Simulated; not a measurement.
# BaGd2NiO5, a composed functional: a self-consistent calculation at fixed positions

Program: an electronic-structure code (development build), plane waves with its own PAW datasets. The cell is strained, with displaced atoms. It was generated, and needn't be a real material.

## Input

Lengths are in Å, energies in eV and positions fractional. Keys for the starting density, mixing and convergence are left out.

```yaml
crystal:
  lattice:
    - [-0.019091, 5.538276, -0.053706]
    - [3.66489, -0.012402, -0.018044]
    - [1.850256, 2.815832, -5.642811]
  atoms:
    - { symbol: Ba, position: [0.005285, 0.022779, 0.984182] }
    - { symbol: Gd, position: [0.70566, 0.220459, 0.58855] }
    - { symbol: Gd, position: [0.279961, 0.79685, 0.399988] }
    - { symbol: Ni, position: [0.497244, 0.50852, 0.000575] }
    - { symbol: O, position: [0.101316, 0.344082, 0.302209] }
    - { symbol: O, position: [0.612258, 0.352533, 0.297222] }
    - { symbol: O, position: [0.892051, 0.661564, 0.704992] }
    - { symbol: O, position: [0.409459, 0.673005, 0.687855] }
    - { symbol: O, position: [0.492505, 0.99703, 0.010344] }
kpoints:
  mp_grid: { grid: [4, 5, 3], shift: [0.0, 0.0, 0.0] }
magnetization:
  spin_polarized: false
scf:
  occupations: { method: fermi_dirac }
  lower_state_search: standard
hamiltonian:
  pseudopotentials: { kind: paw }
  xc: { exchange: r2scan, correlation: pbe }
basis:
  ecutwfc: 500
```

## Result

- Free energy: -33336.9911 eV per cell, -3704.1101 eV per atom (its zero depends on the PAW datasets)
- Energy extrapolated to zero smearing: -33336.8314 eV per cell
- Valence electrons: 94
- k-points at the start of the run: 31
- Spin: not polarised

Electrons near each atom are the smooth valence density's integral over a sphere (radii in Å: Ba 1.40, Gd 1.40, Ni 1.38, O 0.95). The spheres may overlap, only waves up to 11 Å⁻¹ are summed, and the values aren't ionic charges.

| Atom | Electrons |
|---|---|
| Ba 1 | 7.42 |
| Gd 2 | 16.17 |
| Gd 3 | 16.15 |
| Ni 4 | 18.30 |
| O 5 | 5.80 |
| O 6 | 5.74 |
| O 7 | 5.78 |
| O 8 | 5.75 |
| O 9 | 5.90 |

Long-wave Fourier components of the smooth valence density, as its integral over the cell times exp(-iG·r), in electrons:

| h k l | d, Å | Re | Im |
|---|---|---|---|
| 0 0 1 | 5.606 | -3.00 | -0.71 |
| 1 0 1 | 5.003 | -24.9 | -0.68 |
| 1 0 0 | 4.928 | -21.8 | -0.24 |
| 0 1 1 | 3.494 | -9.39 | 0.70 |
| 0 1 0 | 3.473 | -10.2 | 0.47 |
| 1 0 2 | 3.126 | 2.42 | 3.06 |
| 1 0 -1 | 3.071 | 1.64 | -0.69 |
| 1 -1 0 | 3.066 | -8.79 | -0.89 |
| 1 1 1 | 3.046 | -8.84 | -1.40 |
| 0 0 2 | 2.803 | 13.9 | 0.15 |
| 2 0 1 | 2.769 | 22.1 | 3.69 |
| 1 1 2 | 2.698 | 25.9 | 0.78 |
| 1 -1 1 | 2.693 | 27.0 | 3.39 |
| 1 -1 -1 | 2.687 | 27.1 | 0.81 |

This state isn't known to be the ground state.
